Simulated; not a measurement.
# IrMn3N, HSE06: a self-consistent calculation at fixed positions

Program: an electronic-structure code (development build), plane waves with its own PAW datasets. The cell is strained, with displaced atoms. It was generated, and needn't be a real material.

## Input

Lengths are in Å, energies in eV and positions fractional. Keys for the starting density, mixing and convergence are left out.

```yaml
crystal:
  lattice:
    - [3.946522, -0.007237, -0.016628]
    - [-0.007237, 3.981231, -0.038389]
    - [-0.016628, -0.038389, 3.884359]
  atoms:
    - { symbol: Ir, position: [0.981829, 0.003374, 0.993488], spin: 1.0 }
    - { symbol: Mn, position: [0.992337, 0.491688, 0.498694], spin: 4.5 }
    - { symbol: Mn, position: [0.531207, 0.00552, 0.523139], spin: 4.5 }
    - { symbol: Mn, position: [0.533924, 0.479242, 0.993749], spin: 4.5 }
    - { symbol: "N", position: [0.490864, 0.510792, 0.487937] }
kpoints:
  mp_grid: { grid: [3, 3, 3], shift: [0, 0, 0] }
magnetization:
  spin_polarized: true
scf:
  occupations: { method: fermi_dirac, width: 0.1135 }
hamiltonian:
  pseudopotentials: { kind: paw }
  xc: hse06
basis:
  ecutwfc: 420
```

## Result

The hybrid ran on the mesh above. Its free energy and density were then corrected to a 5×5×5 mesh, by adding the change that a PBE run showed between the two meshes.

- Free energy: -24016.0989 eV per cell, -4803.2198 eV per atom (its zero depends on the PAW datasets)
- Valence electrons: 67
- k-points at the start of the run: 14
- Spin: collinear
- Total spin moment of the cell: about 4.1 μB

Electrons near each atom are the smooth valence density's integral over a sphere (radii in Å: Ir 1.40, Mn 1.40, N 1.02). The spheres may overlap, only waves up to 11 Å⁻¹ are summed, and the values aren't ionic charges. The spin moments are the program's own, from other spheres that don't overlap.

| Atom | Electrons | Spin moment, μB |
|---|---|---|
| Ir 1 | 16.08 | 0.25 |
| Mn 2 | 14.82 | -3.34 |
| Mn 3 | 14.80 | 3.43 |
| Mn 4 | 14.91 | 3.33 |
| N 5 | 5.20 | -0.04 |

Long-wave Fourier components of the smooth valence density, as its integral over the cell times exp(-iG·r), in electrons:

| h k l | d, Å | Re | Im |
|---|---|---|---|
| 0 1 0 | 3.981 | -3.29 | -2.60 |
| 1 0 0 | 3.946 | -3.04 | 6.64 |
| 0 0 1 | 3.884 | -3.30 | 2.30 |
| 1 -1 0 | 2.808 | 2.01 | 0.01 |
| 0 1 -1 | 2.807 | 2.65 | -2.66 |
| 1 1 0 | 2.797 | 2.80 | 1.29 |
| 1 0 -1 | 2.780 | 2.79 | 2.20 |
| 1 0 1 | 2.756 | 1.91 | -0.26 |
| 0 1 1 | 2.753 | 2.77 | 0.90 |
| 1 1 -1 | 2.291 | 29.9 | -0.39 |
| 1 -1 1 | 2.284 | 29.1 | -4.34 |
| 1 -1 -1 | 2.267 | 29.1 | -2.85 |
| 1 1 1 | 2.249 | 28.7 | -1.77 |
| 0 2 0 | 1.990 | 29.8 | 1.64 |

This state isn't known to be the ground state.
